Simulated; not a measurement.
# Mo4Hf2Se6, r2SCAN with spin-orbit coupling: a self-consistent calculation at fixed positions

Program: an electronic-structure code (development build), plane waves with its own PAW datasets. The cell is a known structure type with other elements put in, at an estimated volume. It was generated, and needn't be a real material.

## Input

Lengths are in Å, energies in eV and positions fractional. Keys for the starting density, mixing and convergence are left out.

```yaml
crystal:
  lattice:
    - [7.641319, 0.0, 0.0]
    - [0.0, 3.636992, 0.0]
    - [-1.288062, 0.0, 9.87034]
  atoms:
    - { symbol: Mo, position: [0.06445, 0.25, 0.65805] }
    - { symbol: Mo, position: [0.93555, 0.75, 0.34195] }
    - { symbol: Mo, position: [0.74973, 0.25, 0.00293] }
    - { symbol: Mo, position: [0.25027, 0.75, 0.99707] }
    - { symbol: Hf, position: [0.4096, 0.25, 0.33423] }
    - { symbol: Hf, position: [0.5904, 0.75, 0.66577] }
    - { symbol: Se, position: [0.13036, 0.25, 0.19044] }
    - { symbol: Se, position: [0.86964, 0.75, 0.80956] }
    - { symbol: Se, position: [0.45271, 0.25, 0.78917] }
    - { symbol: Se, position: [0.54729, 0.75, 0.21083] }
    - { symbol: Se, position: [0.69076, 0.25, 0.51355] }
    - { symbol: Se, position: [0.30924, 0.75, 0.48645] }
kpoints:
  mp_grid: { grid: [3, 5, 2], shift: [0.5, 0.5, 0.5] }
magnetization:
  noncollinear: true
  spin_orbit: true
scf:
  occupations: { method: fermi_dirac }
hamiltonian:
  pseudopotentials: { kind: paw_fr }
  xc: r2scan
basis:
  ecutwfc: 500
```

## Result

- Free energy: -84103.6144 eV per cell, -7008.6345 eV per atom (its zero depends on the PAW datasets)
- Energy extrapolated to zero smearing: -84103.2715 eV per cell
- Valence electrons: 204
- k-points at the start of the run: 9
- Spin: spinor wavefunctions, with every site's spin moment under 0.01 μB

Electrons near each atom are the smooth valence density's integral over a sphere (radii in Å: Mo 1.40, Hf 1.40, Se 1.40). The spheres may overlap, only waves up to 11 Å⁻¹ are summed, and the values aren't ionic charges.

| Atom | Electrons |
|---|---|
| Mo 1 | 12.12 |
| Mo 2 | 12.12 |
| Mo 3 | 12.11 |
| Mo 4 | 12.11 |
| Hf 5 | 24.35 |
| Hf 6 | 24.35 |
| Se 7 | 15.21 |
| Se 8 | 15.21 |
| Se 9 | 15.27 |
| Se 10 | 15.27 |
| Se 11 | 15.35 |
| Se 12 | 15.35 |

Long-wave Fourier components of the smooth valence density, as its integral over the cell times exp(-iG·r), in electrons:

| h k l | d, Å | Re | Im |
|---|---|---|---|
| 0 0 1 | 9.870 | -25.0 | 0.00 |
| 1 0 0 | 7.577 | -36.5 | 0.00 |
| 1 0 -1 | 6.425 | 45.9 | 0.00 |
| 1 0 1 | 5.667 | -8.14 | 0.00 |
| 0 0 2 | 4.935 | -25.6 | 0.00 |
| 1 0 -2 | 4.404 | 1.58 | 0.00 |
| 1 0 2 | 3.910 | 16.6 | 0.00 |
| 2 0 0 | 3.788 | 11.6 | 0.00 |
| 2 0 -1 | 3.701 | -18.8 | 0.00 |
| 0 1 1 | 3.413 | -15.3 | 0.00 |
| 0 1 -1 | 3.413 | 15.3 | 0.00 |
| 2 0 1 | 3.393 | -3.81 | 0.00 |
| 0 0 3 | 3.290 | 11.5 | 0.00 |
| 1 1 0 | 3.279 | -11.7 | 0.00 |

A later search on this cell and these settings reached a state 427 meV per atom lower, so the state above isn't the ground state.
